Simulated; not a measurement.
# Ge4Tb4Pt4, a composed functional: a self-consistent calculation at fixed positions

Program: an electronic-structure code (development build), plane waves with its own PAW datasets. The cell matches entry 1521736 of the Crystallography Open Database, at 0.988 times its volume per atom.

## Input

Lengths are in Å, energies in eV and positions fractional. Keys for the starting density, mixing and convergence are left out.

```yaml
crystal:
  lattice:
    - [6.95032193, 0.0, 0.0]
    - [0.0, 4.30784499, 0.0]
    - [0.0, 0.0, 7.51606897]
  atoms:
    - { symbol: Ge, position: [0.31, 0.25, 0.414] }
    - { symbol: Ge, position: [0.19, 0.75, 0.914] }
    - { symbol: Ge, position: [0.81, 0.25, 0.086] }
    - { symbol: Ge, position: [0.69, 0.75, 0.586] }
    - { symbol: Tb, position: [0.992, 0.25, 0.7] }
    - { symbol: Tb, position: [0.508, 0.75, 0.2] }
    - { symbol: Tb, position: [0.492, 0.25, 0.8] }
    - { symbol: Tb, position: [0.008, 0.75, 0.3] }
    - { symbol: Pt, position: [0.207, 0.25, 0.098] }
    - { symbol: Pt, position: [0.293, 0.75, 0.598] }
    - { symbol: Pt, position: [0.707, 0.25, 0.402] }
    - { symbol: Pt, position: [0.793, 0.75, 0.902] }
kpoints:
  mp_grid: { grid: [3, 4, 3], shift: [0.0, 0.5, 0.5] }
magnetization:
  spin_polarized: false
scf:
  occupations: { method: fermi_dirac }
  lower_state_search: "off"
hamiltonian:
  pseudopotentials: { kind: paw }
  xc: { exchange: slater, correlation: lyp }
basis:
  ecutwfc: 420
```

## Result

- Free energy: -103874.3269 eV per cell, -8656.1939 eV per atom (its zero depends on the PAW datasets)
- Energy extrapolated to zero smearing: -103872.7363 eV per cell
- Valence electrons: 204
- k-points at the start of the run: 8
- Spin: not polarised

Electrons near each atom are the smooth valence density's integral over a sphere (radii in Å: Ge 1.40, Tb 1.40, Pt 1.40). The spheres may overlap, only waves up to 11 Å⁻¹ are summed, and the values aren't ionic charges.

| Atom | Electrons |
|---|---|
| Ge 1 | 13.26 |
| Ge 2 | 13.26 |
| Ge 3 | 13.26 |
| Ge 4 | 13.26 |
| Tb 5 | 16.99 |
| Tb 6 | 16.99 |
| Tb 7 | 16.99 |
| Tb 8 | 16.99 |
| Pt 9 | 17.16 |
| Pt 10 | 17.16 |
| Pt 11 | 17.16 |
| Pt 12 | 17.16 |

Long-wave Fourier components of the smooth valence density, as its integral over the cell times exp(-iG·r), in electrons:

| h k l | d, Å | Re | Im |
|---|---|---|---|
| 1 0 1 | 5.103 | 9.04 | 0.00 |
| 1 0 -1 | 5.103 | 9.04 | 0.00 |
| 0 0 2 | 3.758 | -6.25 | 0.00 |
| 0 1 1 | 3.737 | -0.76 | 0.00 |
| 0 1 -1 | 3.737 | 0.76 | 0.00 |
| 2 0 0 | 3.475 | -21.3 | 0.00 |
| 1 0 2 | 3.306 | -8.01 | 0.00 |
| 1 0 -2 | 3.306 | 8.01 | 0.00 |
| 1 1 1 | 3.292 | -5.32 | 0.00 |
| 1 1 -1 | 3.292 | -5.32 | 0.00 |
| 1 -1 1 | 3.292 | 5.32 | 0.00 |
| 1 -1 -1 | 3.292 | 5.32 | 0.00 |
| 2 0 1 | 3.154 | -4.05 | 0.00 |
| 2 0 -1 | 3.154 | 4.05 | 0.00 |

This state isn't known to be the ground state.
